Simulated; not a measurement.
# YGe2Rh2, r2SCAN: a self-consistent calculation at fixed positions

Program: an electronic-structure code (development build), plane waves with its own PAW datasets. The cell matches entry 1538025 of the Crystallography Open Database, at 1.027 times its volume per atom.

## Input

Lengths are in Å, energies in eV and positions fractional. Keys for the starting density, mixing and convergence are left out.

```yaml
crystal:
  lattice:
    - [0.0, 4.139562, 0.0]
    - [4.139562, 0.0, 0.0]
    - [2.069781, 2.069781, -5.148978]
  atoms:
    - { symbol: "Y", position: [0.0, 0.0, 0.0] }
    - { symbol: Ge, position: [0.378, 0.378, 0.244] }
    - { symbol: Ge, position: [0.622, 0.622, 0.756] }
    - { symbol: Rh, position: [0.75, 0.25, 0.5] }
    - { symbol: Rh, position: [0.25, 0.75, 0.5] }
kpoints:
  mp_grid: { grid: [5, 5, 4], shift: [0.5, 0.5, 0.0] }
magnetization:
  spin_polarized: false
scf:
  occupations: { method: fermi_dirac }
  lower_state_search: "off"
hamiltonian:
  pseudopotentials: { kind: paw }
  xc: r2scan
basis:
  ecutwfc: 500
```

## Result

- Free energy: -25300.9025 eV per cell, -5060.1805 eV per atom (its zero depends on the PAW datasets)
- Energy extrapolated to zero smearing: -25300.8616 eV per cell
- Valence electrons: 73
- k-points at the start of the run: 33
- Spin: not polarised

Electrons near each atom are the smooth valence density's integral over a sphere (radii in Å: Y 1.40, Ge 1.40, Rh 1.40). The spheres may overlap, only waves up to 11 Å⁻¹ are summed, and the values aren't ionic charges.

| Atom | Electrons |
|---|---|
| Y 1 | 8.86 |
| Ge 2 | 13.42 |
| Ge 3 | 13.42 |
| Rh 4 | 16.48 |
| Rh 5 | 16.48 |

Long-wave Fourier components of the smooth valence density, as its integral over the cell times exp(-iG·r), in electrons:

| h k l | d, Å | Re | Im |
|---|---|---|---|
| 0 0 1 | 5.149 | -19.8 | 0.00 |
| 0 1 0 | 3.841 | -9.13 | 0.00 |
| 0 1 1 | 3.841 | -9.13 | 0.00 |
| 1 0 0 | 3.841 | -9.13 | 0.00 |
| 1 0 1 | 3.841 | -9.13 | 0.00 |
| 1 1 1 | 2.927 | 3.04 | 0.00 |
| 1 -1 0 | 2.927 | 3.03 | 0.00 |
| 0 1 2 | 2.642 | 16.3 | 0.00 |
| 0 1 -1 | 2.642 | 16.3 | 0.00 |
| 1 0 2 | 2.642 | 16.3 | 0.00 |
| 1 0 -1 | 2.642 | 16.3 | 0.00 |
| 0 0 2 | 2.575 | 5.04 | 0.00 |
| 1 1 0 | 2.545 | 23.1 | 0.00 |
| 1 1 2 | 2.545 | 23.1 | 0.00 |

This state isn't known to be the ground state.
